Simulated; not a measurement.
# Be4Ru2, r2SCAN: a self-consistent calculation at fixed positions

Program: an electronic-structure code (development build), plane waves with its own PAW datasets. The cell is a known structure type with other elements put in, at an estimated volume. It was generated, and needn't be a real material.

## Input

Lengths are in Å, energies in eV and positions fractional. Keys for the starting density, mixing and convergence are left out.

```yaml
crystal:
  lattice:
    - [0.0, 3.053586, 3.053586]
    - [3.053586, 0.0, 3.053586]
    - [3.053586, 3.053586, 0.0]
  atoms:
    - { symbol: Be, position: [0.625, 0.625, 0.625] }
    - { symbol: Be, position: [0.125, 0.625, 0.625] }
    - { symbol: Be, position: [0.625, 0.625, 0.125] }
    - { symbol: Be, position: [0.625, 0.125, 0.625] }
    - { symbol: Ru, position: [0.0, 0.0, 0.0] }
    - { symbol: Ru, position: [0.25, 0.25, 0.25] }
kpoints:
  mp_grid: { grid: [5, 5, 5], shift: [0.0, 0.0, 0.0] }
magnetization:
  spin_polarized: false
scf:
  occupations: { method: fermi_dirac, width: 0.018 }
  lower_state_search: "off"
hamiltonian:
  pseudopotentials: { kind: paw }
  xc: r2scan
basis:
  ecutwfc: 500
```

## Result

- Free energy: -12156.8241 eV per cell, -2026.1374 eV per atom (its zero depends on the PAW datasets)
- Energy extrapolated to zero smearing: -12156.8207 eV per cell
- Valence electrons: 40
- k-points at the start of the run: 10
- Spin: not polarised

Electrons near each atom are the smooth valence density's integral over a sphere (radii in Å: Be 1.31, Ru 1.40). The spheres may overlap, only waves up to 11 Å⁻¹ are summed, and the values aren't ionic charges.

| Atom | Electrons |
|---|---|
| Be 1 | 2.55 |
| Be 2 | 2.55 |
| Be 3 | 2.55 |
| Be 4 | 2.55 |
| Ru 5 | 15.41 |
| Ru 6 | 15.41 |

Long-wave Fourier components of the smooth valence density, as its integral over the cell times exp(-iG·r), in electrons:

| h k l | d, Å | Re | Im |
|---|---|---|---|
| 0 0 1 | 3.526 | 9.73 | -9.73 |
| 0 1 0 | 3.526 | 9.73 | -9.73 |
| 1 0 0 | 3.526 | 9.73 | -9.73 |
| 1 1 1 | 3.526 | 9.73 | 9.73 |
| 0 1 -1 | 2.159 | 13.0 | 0.00 |
| 1 0 -1 | 2.159 | 13.0 | 0.00 |
| 1 1 2 | 2.159 | 13.0 | 0.00 |
| 1 2 1 | 2.159 | 13.0 | 0.00 |
| 1 -1 0 | 2.159 | 13.0 | 0.00 |
| 2 1 1 | 2.159 | 13.0 | 0.00 |
| 0 1 2 | 1.841 | 4.90 | 4.90 |
| 0 2 1 | 1.841 | 4.90 | 4.90 |
| 1 0 2 | 1.841 | 4.90 | 4.90 |
| 1 1 -1 | 1.841 | 4.90 | -4.90 |

This state isn't known to be the ground state.
